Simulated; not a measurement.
# Ni2Bi4, PBE: a self-consistent calculation at fixed positions

Program: an electronic-structure code (development build), plane waves with its own PAW datasets. The cell is disordered. It was generated, and needn't be a real material.

## Input

Lengths are in Å, energies in eV and positions fractional. Keys for the starting density, mixing and convergence are left out.

```yaml
crystal:
  lattice:
    - [5.841785, 0.58441, -0.948593]
    - [1.444753, 5.990266, 0.258992]
    - [-0.231331, 0.012884, 4.723187]
  atoms:
    - { symbol: Ni, position: [0.468309, 0.743142, 0.158693] }
    - { symbol: Ni, position: [0.675218, 0.258019, 0.351775] }
    - { symbol: Bi, position: [0.357705, 0.411087, 0.763987] }
    - { symbol: Bi, position: [0.153904, 0.210489, 0.220262] }
    - { symbol: Bi, position: [0.989622, 0.790672, 0.290205] }
    - { symbol: Bi, position: [0.785822, 0.590075, 0.74648] }
kpoints:
  mp_grid: { grid: [4, 3, 4], shift: [0.5, 0.5, 0.5] }
magnetization:
  spin_polarized: false
scf:
  occupations: { method: fermi_dirac }
  lower_state_search: "off"
hamiltonian:
  pseudopotentials: { kind: paw }
  xc: pbe
basis:
  ecutwfc: 420
```

## Result

- Free energy: -61262.5757 eV per cell, -10210.4293 eV per atom (its zero depends on the PAW datasets)
- Energy extrapolated to zero smearing: -61262.4910 eV per cell
- Valence electrons: 96
- k-points at the start of the run: 24
- Spin: not polarised

Electrons near each atom are the smooth valence density's integral over a sphere (radii in Å: Ni 1.38, Bi 1.40). The spheres may overlap, only waves up to 11 Å⁻¹ are summed, and the values aren't ionic charges.

| Atom | Electrons |
|---|---|
| Ni 1 | 17.22 |
| Ni 2 | 17.22 |
| Bi 3 | 12.85 |
| Bi 4 | 12.85 |
| Bi 5 | 12.85 |
| Bi 6 | 12.85 |

Long-wave Fourier components of the smooth valence density, as its integral over the cell times exp(-iG·r), in electrons:

| h k l | d, Å | Re | Im |
|---|---|---|---|
| 0 1 0 | 5.812 | -16.2 | 0.06 |
| 1 0 0 | 5.486 | -9.55 | 4.63 |
| 1 1 0 | 4.883 | 6.41 | -3.13 |
| 0 0 1 | 4.600 | -0.84 | -25.5 |
| 1 0 -1 | 4.007 | -4.88 | -11.0 |
| 0 1 1 | 3.811 | -0.28 | -7.68 |
| 1 1 -1 | 3.558 | 0.45 | 0.99 |
| 1 -1 0 | 3.456 | 8.01 | -3.84 |
| 0 1 -1 | 3.433 | -0.89 | 30.5 |
| 1 0 1 | 3.183 | -5.57 | -10.6 |
| 1 1 1 | 3.172 | -14.4 | -27.2 |
| 1 -1 -1 | 3.089 | 1.12 | 2.54 |
| 1 2 0 | 3.017 | 14.9 | -7.35 |
| 0 2 0 | 2.906 | -33.4 | 0.24 |

This state isn't known to be the ground state.
